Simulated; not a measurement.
# Ca2Pt2O6, r2SCAN: a self-consistent calculation at fixed positions

Program: an electronic-structure code (development build), plane waves with its own PAW datasets. The cell is a known structure type with other elements put in, at an estimated volume. It was generated, and needn't be a real material.

## Input

Lengths are in Å, energies in eV and positions fractional. Keys for the starting density, mixing and convergence are left out.

```yaml
crystal:
  lattice:
    - [3.194498, 0.0, 0.0]
    - [1.597249, -5.006882, 0.0]
    - [0.0, 0.0, -7.411535]
  atoms:
    - { symbol: Ca, position: [0.7492, 0.5016, 0.75] }
    - { symbol: Ca, position: [0.2508, 0.4984, 0.25] }
    - { symbol: Pt, position: [0.0, 0.0, 0.0] }
    - { symbol: Pt, position: [0.0, 0.0, 0.5] }
    - { symbol: O, position: [0.0779, 0.8442, 0.75] }
    - { symbol: O, position: [0.9221, 0.1558, 0.25] }
    - { symbol: O, position: [0.3658, 0.2684, 0.5548] }
    - { symbol: O, position: [0.6342, 0.7316, 0.0548] }
    - { symbol: O, position: [0.6342, 0.7316, 0.4452] }
    - { symbol: O, position: [0.3658, 0.2684, 0.9452] }
kpoints:
  mp_grid: { grid: [6, 4, 3], shift: [0.0, 0.0, 0.0] }
magnetization:
  spin_polarized: false
scf:
  occupations: { method: tetrahedron }
  lower_state_search: "off"
hamiltonian:
  pseudopotentials: { kind: paw }
  xc: r2scan
basis:
  ecutwfc: 500
```

## Result

- Free energy: -32130.3089 eV per cell, -3213.0309 eV per atom (its zero depends on the PAW datasets)
- Valence electrons: 92
- k-points at the start of the run: 28
- Spin: not polarised

Electrons near each atom are the smooth valence density's integral over a sphere (radii in Å: Ca 1.40, Pt 1.40, O 0.95). The spheres may overlap, only waves up to 11 Å⁻¹ are summed, and the values aren't ionic charges.

| Atom | Electrons |
|---|---|
| Ca 1 | 8.58 |
| Ca 2 | 8.58 |
| Pt 3 | 17.14 |
| Pt 4 | 17.14 |
| O 5 | 5.75 |
| O 6 | 5.75 |
| O 7 | 5.63 |
| O 8 | 5.63 |
| O 9 | 5.63 |
| O 10 | 5.63 |

Long-wave Fourier components of the smooth valence density, as its integral over the cell times exp(-iG·r), in electrons:

| h k l | d, Å | Re | Im |
|---|---|---|---|
| 0 1 0 | 5.007 | 17.3 | 0.00 |
| 0 1 1 | 4.149 | -1.87 | 0.00 |
| 0 1 -1 | 4.149 | 1.87 | 0.00 |
| 0 0 2 | 3.706 | 17.1 | 0.00 |
| 1 0 0 | 3.043 | 17.4 | 0.00 |
| 1 1 0 | 3.043 | 17.4 | 0.00 |
| 0 1 2 | 2.979 | 25.7 | 0.00 |
| 0 1 -2 | 2.979 | 25.7 | 0.00 |
| 1 0 1 | 2.815 | -2.28 | 0.00 |
| 1 0 -1 | 2.815 | 2.28 | 0.00 |
| 1 1 1 | 2.815 | 2.28 | 0.00 |
| 1 1 -1 | 2.815 | -2.28 | 0.00 |
| 0 2 0 | 2.503 | 9.02 | 0.00 |
| 0 2 1 | 2.372 | -7.77 | 0.00 |

This state isn't known to be the ground state.
